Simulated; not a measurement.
# SiO3, a composed functional: a self-consistent calculation at fixed positions

Program: an electronic-structure code (development build), plane waves with its own PAW datasets. The system is an isolated atom, molecule or cluster in a periodic box.

## Input

Lengths are in Å, energies in eV and positions fractional. Keys for the starting density, mixing and convergence are left out.

```yaml
crystal:
  lattice:
    - [13.561919, 0.0, 0.0]
    - [0.0, 13.561919, 0.0]
    - [0.0, 0.0, 13.561919]
  atoms:
    - { symbol: Si, position: [0.5, 0.5, 0.5] }
    - { symbol: O, position: [0.600149303, 0.5, 0.541143017] }
    - { symbol: O, position: [0.449925349, 0.586731841, 0.541143017] }
    - { symbol: O, position: [0.449925349, 0.413268159, 0.541143017] }
kpoints:
  mp_grid: { grid: [1, 1, 1], shift: [0.0, 0.0, 0.0] }
magnetization:
  spin_polarized: false
scf:
  occupations: { method: fermi_dirac }
  lower_state_search: "off"
hamiltonian:
  pseudopotentials: { kind: paw }
  xc: { exchange: { slater: 0.28, rpw86: 0.72 }, correlation: lyp }
total_charge: 1
basis:
  ecutwfc: 420
```

## Result

- Free energy: -2315.4273 eV per cell, -578.8568 eV per atom (its zero depends on the PAW datasets)
- Energy extrapolated to zero smearing: -2315.3037 eV per cell
- Valence electrons: 21
- k-points at the start of the run: 1
- Spin: not polarised

Electrons near each atom are the smooth valence density's integral over a sphere (radii in Å: Si 1.40, O 0.95). The spheres may overlap, only waves up to 11 Å⁻¹ are summed, and the values aren't ionic charges.

| Atom | Electrons |
|---|---|
| Si 1 | 8.21 |
| O 2 | 5.52 |
| O 3 | 5.52 |
| O 4 | 5.52 |

Long-wave Fourier components of the smooth valence density, as its integral over the cell times exp(-iG·r), in electrons:

| h k l | d, Å | Re | Im |
|---|---|---|---|
| 0 0 1 | 13.562 | -20.0 | 4.67 |
| 0 1 0 | 13.562 | -18.8 | 0.00 |
| 1 0 0 | 13.562 | -18.8 | -0.18 |
| 0 1 1 | 9.590 | 17.9 | -4.16 |
| 0 1 -1 | 9.590 | 17.9 | 4.16 |
| 1 0 1 | 9.590 | 17.9 | -3.98 |
| 1 0 -1 | 9.590 | 17.8 | 4.33 |
| 1 1 0 | 9.590 | 16.8 | -0.35 |
| 1 -1 0 | 9.590 | 16.8 | -0.35 |
| 1 1 1 | 7.830 | -15.9 | 4.01 |
| 1 1 -1 | 7.830 | -16.1 | -3.35 |
| 1 -1 1 | 7.830 | -15.9 | 4.01 |
| 1 -1 -1 | 7.830 | -16.1 | -3.35 |
| 0 0 2 | 6.781 | 17.1 | -8.55 |

This state isn't known to be the ground state.
